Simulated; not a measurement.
# Br8Pa2, PBEsol: a self-consistent calculation at fixed positions

Program: an electronic-structure code (development build), plane waves with its own PAW datasets. The cell is a known structure type with other elements put in, at an estimated volume. It was generated, and needn't be a real material.

## Input

Lengths are in Å, energies in eV and positions fractional. Keys for the starting density, mixing and convergence are left out.

```yaml
crystal:
  lattice:
    - [-4.44226, 4.44226, 3.967118]
    - [4.44226, -4.44226, 3.967118]
    - [4.44226, 4.44226, -3.967118]
  atoms:
    - { symbol: Br, position: [0.352, 0.795, 0.557] }
    - { symbol: Br, position: [0.795, 0.738, 0.443] }
    - { symbol: Br, position: [0.738, 0.795, 0.943] }
    - { symbol: Br, position: [0.795, 0.352, 0.057] }
    - { symbol: Br, position: [0.648, 0.205, 0.443] }
    - { symbol: Br, position: [0.205, 0.648, 0.943] }
    - { symbol: Br, position: [0.262, 0.205, 0.057] }
    - { symbol: Br, position: [0.205, 0.262, 0.557] }
    - { symbol: Pa, position: [0.125, 0.875, 0.25] }
    - { symbol: Pa, position: [0.875, 0.125, 0.75] }
kpoints:
  mp_grid: { grid: [3, 3, 3], shift: [0.5, 0.5, 0.5] }
magnetization:
  spin_polarized: false
scf:
  occupations: { method: fermi_dirac, width: 0.0331 }
  lower_state_search: "off"
hamiltonian:
  pseudopotentials: { kind: paw }
  xc: pbesol
basis:
  ecutwfc: 420
```

## Result

- Free energy: -48839.0983 eV per cell, -4883.9098 eV per atom (its zero depends on the PAW datasets)
- Energy extrapolated to zero smearing: -48839.0275 eV per cell
- Valence electrons: 82
- k-points at the start of the run: 6
- Spin: not polarised

Electrons near each atom are the smooth valence density's integral over a sphere (radii in Å: Br 1.40, Pa 1.40). The spheres may overlap, only waves up to 11 Å⁻¹ are summed, and the values aren't ionic charges.

| Atom | Electrons |
|---|---|
| Br 1 | 6.09 |
| Br 2 | 6.09 |
| Br 3 | 6.09 |
| Br 4 | 6.09 |
| Br 5 | 6.09 |
| Br 6 | 6.09 |
| Br 7 | 6.09 |
| Br 8 | 6.09 |
| Pa 9 | 9.62 |
| Pa 10 | 9.62 |

Long-wave Fourier components of the smooth valence density, as its integral over the cell times exp(-iG·r), in electrons:

| h k l | d, Å | Re | Im |
|---|---|---|---|
| 0 1 0 | 5.918 | 12.2 | 0.00 |
| 0 1 -1 | 5.918 | -12.2 | 0.00 |
| 1 0 0 | 5.918 | 12.2 | 0.00 |
| 1 0 -1 | 5.918 | 12.2 | 0.00 |
| 1 -1 1 | 4.442 | -19.8 | 0.00 |
| 1 -1 -1 | 4.442 | 19.8 | 0.00 |
| 0 1 1 | 3.553 | 0.42 | 0.00 |
| 0 1 -2 | 3.553 | -0.42 | 0.00 |
| 1 0 1 | 3.553 | -0.42 | 0.00 |
| 1 0 -2 | 3.553 | -0.42 | 0.00 |
| 1 -2 0 | 3.553 | -0.42 | 0.00 |
| 1 -2 1 | 3.553 | -0.42 | 0.00 |
| 2 -1 0 | 3.553 | -0.42 | 0.00 |
| 2 -1 -1 | 3.553 | 0.42 | 0.00 |

This state isn't known to be the ground state.
